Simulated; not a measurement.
# Sc2Ag2Sn2, PBE: a self-consistent calculation at fixed positions

Program: an electronic-structure code (development build), plane waves with its own PAW datasets. The cell is disordered. It was generated, and needn't be a real material.

## Input

Lengths are in Å, energies in eV and positions fractional. Keys for the starting density, mixing and convergence are left out.

```yaml
crystal:
  lattice:
    - [5.97973, -0.493066, -0.742471]
    - [-0.670069, 4.049284, 0.272758]
    - [0.34924, 0.93016, 5.29429]
  atoms:
    - { symbol: Sc, position: [0.438588, 0.89741, 0.704775] }
    - { symbol: Sc, position: [0.94267, 0.062053, 0.666669] }
    - { symbol: Ag, position: [0.0912, 0.717, 0.340936] }
    - { symbol: Ag, position: [0.724593, 0.34684, 0.997389] }
    - { symbol: Sn, position: [0.548651, 0.703807, 0.260293] }
    - { symbol: Sn, position: [0.190504, 0.34046, 0.053645] }
kpoints:
  mp_grid: { grid: [3, 5, 4], shift: [0.5, 0.0, 0.0] }
magnetization:
  spin_polarized: false
scf:
  occupations: { method: fermi_dirac }
  lower_state_search: "off"
hamiltonian:
  pseudopotentials: { kind: paw }
  xc: pbe
basis:
  ecutwfc: 420
```

## Result

- Free energy: -31500.6748 eV per cell, -5250.1125 eV per atom (its zero depends on the PAW datasets)
- Energy extrapolated to zero smearing: -31500.6020 eV per cell
- Valence electrons: 88
- k-points at the start of the run: 31
- Spin: not polarised

Electrons near each atom are the smooth valence density's integral over a sphere (radii in Å: Sc 1.40, Ag 1.40, Sn 1.40). The spheres may overlap, only waves up to 11 Å⁻¹ are summed, and the values aren't ionic charges.

| Atom | Electrons |
|---|---|
| Sc 1 | 9.60 |
| Sc 2 | 9.53 |
| Ag 3 | 18.31 |
| Ag 4 | 18.23 |
| Sn 5 | 12.46 |
| Sn 6 | 12.56 |

Long-wave Fourier components of the smooth valence density, as the integral over the cell of the density times exp(-iG·r), in electrons:

| h k l | d, Å | Re | Im |
|---|---|---|---|
| 1 0 0 | 5.854 | 4.60 | -0.17 |
| 0 0 1 | 5.248 | 10.7 | -12.5 |
| 1 0 -1 | 3.938 | -0.02 | 12.3 |
| 0 1 0 | 3.891 | -6.50 | 5.20 |
| 1 0 1 | 3.878 | -13.2 | 6.63 |
| 1 -1 0 | 3.673 | -11.2 | 2.41 |
| 0 1 1 | 3.506 | 0.39 | -9.02 |
| 1 -1 -1 | 3.363 | 3.38 | 0.26 |
| 1 1 0 | 2.932 | 10.7 | -5.79 |
| 2 0 0 | 2.927 | 3.03 | -17.0 |
| 0 1 -1 | 2.847 | -27.4 | -37.9 |
| 1 -1 1 | 2.748 | -4.19 | -1.25 |
| 1 1 1 | 2.745 | 6.55 | -6.28 |
| 2 -1 0 | 2.667 | 7.54 | -10.0 |

This state isn't known to be the ground state.
